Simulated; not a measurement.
# Li2Zn2P2, r2SCAN: a self-consistent calculation at fixed positions

Program: an electronic-structure code (development build), plane waves with its own PAW datasets. The cell is strained, with displaced atoms. It was generated, and needn't be a real material.

## Input

Lengths are in Å, energies in eV and positions fractional. Keys for the starting density, mixing and convergence are left out.

```yaml
crystal:
  lattice:
    - [-2.775638, 5.455602, 2.803414]
    - [2.804426, 0.031694, 2.768815]
    - [2.87738, 2.799303, -0.041261]
  atoms:
    - { symbol: Li, position: [0.389825, 0.131991, 0.710425] }
    - { symbol: Li, position: [0.884632, 0.631392, 0.760809] }
    - { symbol: Zn, position: [0.169612, 0.347787, 0.211973] }
    - { symbol: Zn, position: [0.616094, 0.851058, 0.23136] }
    - { symbol: P, position: [0.02188, 0.013187, 0.943528] }
    - { symbol: P, position: [0.512386, 0.525735, 0.020631] }
kpoints:
  mp_grid: { grid: [3, 5, 6], shift: [0.0, 0.0, 0.5] }
magnetization:
  spin_polarized: false
scf:
  occupations: { method: fermi_dirac }
  lower_state_search: "off"
hamiltonian:
  pseudopotentials: { kind: paw }
  xc: r2scan
basis:
  ecutwfc: 500
```

## Result

- Free energy: -8582.7714 eV per cell, -1430.4619 eV per atom (its zero depends on the PAW datasets)
- Energy extrapolated to zero smearing: -8582.7713 eV per cell
- Valence electrons: 40
- k-points at the start of the run: 45
- Spin: not polarised

Electrons near each atom are the smooth valence density's integral over a sphere (radii in Å: Li 1.40, Zn 1.40, P 1.39). The spheres may overlap, only waves up to 11 Å⁻¹ are summed, and the values aren't ionic charges.

| Atom | Electrons |
|---|---|
| Li 1 | 3.33 |
| Li 2 | 3.11 |
| Zn 3 | 11.56 |
| Zn 4 | 11.58 |
| P 5 | 4.72 |
| P 6 | 5.07 |

Long-wave Fourier components of the smooth valence density, as the integral over the cell of the density times exp(-iG·r), in electrons:

| h k l | d, Å | Re | Im |
|---|---|---|---|
| 1 0 0 | 6.412 | -2.86 | -2.48 |
| 0 1 1 | 3.411 | -1.02 | 0.66 |
| 1 0 1 | 3.377 | -1.05 | 2.68 |
| 0 1 0 | 3.352 | 0.14 | 0.05 |
| 0 0 1 | 3.293 | 7.11 | -13.0 |
| 1 1 1 | 3.229 | 0.13 | 12.6 |
| 2 0 0 | 3.206 | 1.06 | -13.1 |
| 1 -1 0 | 3.181 | 8.63 | 12.7 |
| 1 -1 -1 | 2.832 | -14.7 | 7.09 |
| 1 1 0 | 2.798 | -16.5 | -1.09 |
| 2 0 1 | 2.755 | -16.0 | 0.62 |
| 1 0 -1 | 2.622 | 2.01 | -3.48 |
| 2 1 1 | 2.544 | 2.87 | -2.23 |
| 2 -1 0 | 2.521 | 2.02 | -4.96 |

This state isn't known to be the ground state.
